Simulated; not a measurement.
# Cd2Pb2Ca, r2SCAN: a self-consistent calculation at fixed positions

Program: an electronic-structure code (development build), plane waves with its own PAW datasets. The cell is a known structure type with other elements put in, then strained and with its atoms displaced. It was generated, and needn't be a real material.

## Input

Lengths are in Å, energies in eV and positions fractional. Keys for the starting density, mixing and convergence are left out.

```yaml
crystal:
  lattice:
    - [2.338432, 4.041555, -0.004104]
    - [-2.324863, 4.033722, 0.003446]
    - [-0.012781, -0.000643, 7.90177]
  atoms:
    - { symbol: Cd, position: [0.36987, 0.345586, 0.641676] }
    - { symbol: Cd, position: [0.674017, 0.673932, 0.361883] }
    - { symbol: Pb, position: [0.386698, 0.36062, 0.268431] }
    - { symbol: Pb, position: [0.680853, 0.557532, 0.725714] }
    - { symbol: Ca, position: [0.978054, 0.044747, 0.013712] }
kpoints:
  mp_grid: { grid: [5, 5, 3], shift: [0.0, 0.0, 0.0] }
magnetization:
  spin_polarized: false
scf:
  occupations: { method: gaussian, width: 0.0468 }
  lower_state_search: "off"
hamiltonian:
  pseudopotentials: { kind: paw }
  xc: r2scan
basis:
  ecutwfc: 500
```

## Result

- Free energy: -42197.6910 eV per cell, -8439.5382 eV per atom (its zero depends on the PAW datasets)
- Energy extrapolated to zero smearing: -42197.6879 eV per cell
- Valence electrons: 78
- k-points at the start of the run: 38
- Spin: not polarised

Electrons near each atom are the smooth valence density's integral over a sphere (radii in Å: Cd 1.40, Pb 1.40, Ca 1.40). The spheres may overlap, only waves up to 11 Å⁻¹ are summed, and the values aren't ionic charges.

| Atom | Electrons |
|---|---|
| Cd 1 | 19.07 |
| Cd 2 | 18.86 |
| Pb 3 | 12.26 |
| Pb 4 | 12.42 |
| Ca 5 | 8.34 |

Long-wave Fourier components of the smooth valence density, as its integral over the cell times exp(-iG·r), in electrons:

| h k l | d, Å | Re | Im |
|---|---|---|---|
| 0 0 1 | 7.902 | -18.4 | -0.58 |
| 1 0 0 | 4.044 | -22.7 | 5.94 |
| 1 1 0 | 4.038 | -5.23 | 1.57 |
| 0 1 0 | 4.032 | -24.9 | -4.92 |
| 0 0 2 | 3.951 | -17.7 | -1.69 |
| 1 0 -1 | 3.604 | 13.5 | -1.13 |
| 1 0 1 | 3.596 | 23.4 | -1.64 |
| 0 1 1 | 3.596 | 27.4 | -6.71 |
| 1 1 -1 | 3.596 | 16.9 | -6.21 |
| 1 1 1 | 3.595 | 10.5 | 2.47 |
| 0 1 -1 | 3.588 | 7.93 | 2.09 |
| 1 0 -2 | 2.830 | 33.4 | -2.41 |
| 0 1 2 | 2.826 | -1.80 | 3.10 |
| 1 1 -2 | 2.824 | -12.3 | 3.93 |

This state isn't known to be the ground state.
